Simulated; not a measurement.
# Pr3Ga3Mg3, a composed functional: a self-consistent calculation at fixed positions

Program: an electronic-structure code (development build), plane waves with its own PAW datasets. The cell is strained, with displaced atoms. It was generated, and needn't be a real material.

## Input

Lengths are in Å, energies in eV and positions fractional. Keys for the starting density, mixing and convergence are left out.

```yaml
crystal:
  lattice:
    - [3.732933, 6.561403, 0.158667]
    - [-3.83242, 6.618842, 0.144532]
    - [0.008564, 0.106052, 4.548392]
  atoms:
    - { symbol: Pr, position: [0.424977, 0.583761, 0.996296] }
    - { symbol: Pr, position: [0.57261, 0.003669, 0.996792] }
    - { symbol: Pr, position: [0.001741, 0.420459, 0.002821] }
    - { symbol: Ga, position: [0.99372, 0.007696, 0.993628] }
    - { symbol: Ga, position: [0.341006, 0.321664, 0.498639] }
    - { symbol: Ga, position: [0.666379, 0.667716, 0.495997] }
    - { symbol: Mg, position: [0.766344, 0.239207, 0.493342] }
    - { symbol: Mg, position: [0.239725, 0.001143, 0.517536] }
    - { symbol: Mg, position: [0.002617, 0.750587, 0.501891] }
kpoints:
  mp_grid: { grid: [3, 3, 4], shift: [0.5, 0.0, 0.0] }
magnetization:
  spin_polarized: false
scf:
  occupations: { method: fermi_dirac }
  lower_state_search: "off"
hamiltonian:
  pseudopotentials: { kind: paw }
  xc: { exchange: { pbe: 0.85, slater: 0.15 }, correlation: lda }
basis:
  ecutwfc: 420
```

## Result

- Free energy: -38090.6631 eV per cell, -4232.2959 eV per atom (its zero depends on the PAW datasets)
- Energy extrapolated to zero smearing: -38089.9036 eV per cell
- Valence electrons: 108
- k-points at the start of the run: 19
- Spin: not polarised

Electrons near each atom are the smooth valence density's integral over a sphere (radii in Å: Pr 1.40, Ga 1.40, Mg 1.40). The spheres may overlap, only waves up to 11 Å⁻¹ are summed, and the values aren't ionic charges.

| Atom | Electrons |
|---|---|
| Pr 1 | 10.43 |
| Pr 2 | 10.45 |
| Pr 3 | 10.44 |
| Ga 4 | 12.06 |
| Ga 5 | 12.08 |
| Ga 6 | 12.09 |
| Mg 7 | 8.94 |
| Mg 8 | 8.96 |
| Mg 9 | 8.93 |

Long-wave Fourier components of the smooth valence density, as its integral over the cell times exp(-iG·r), in electrons:

| h k l | d, Å | Re | Im |
|---|---|---|---|
| 0 1 0 | 6.603 | 2.64 | -1.00 |
| 1 1 0 | 6.584 | 1.23 | -1.22 |
| 1 0 0 | 6.516 | 1.68 | 0.32 |
| 0 0 1 | 4.545 | -9.93 | 0.97 |
| 1 1 1 | 3.824 | 7.17 | 0.23 |
| 1 2 0 | 3.822 | 15.1 | -1.25 |
| 1 -1 0 | 3.782 | 14.4 | -1.62 |
| 0 1 1 | 3.778 | 5.58 | 1.40 |
| 1 0 1 | 3.775 | 7.35 | 0.38 |
| 2 1 0 | 3.772 | 15.6 | 2.32 |
| 0 1 -1 | 3.710 | 6.36 | -1.66 |
| 1 0 -1 | 3.682 | 4.67 | -0.19 |
| 1 1 -1 | 3.662 | 6.16 | -0.68 |
| 0 2 0 | 3.302 | 4.17 | -3.20 |

This state isn't known to be the ground state.
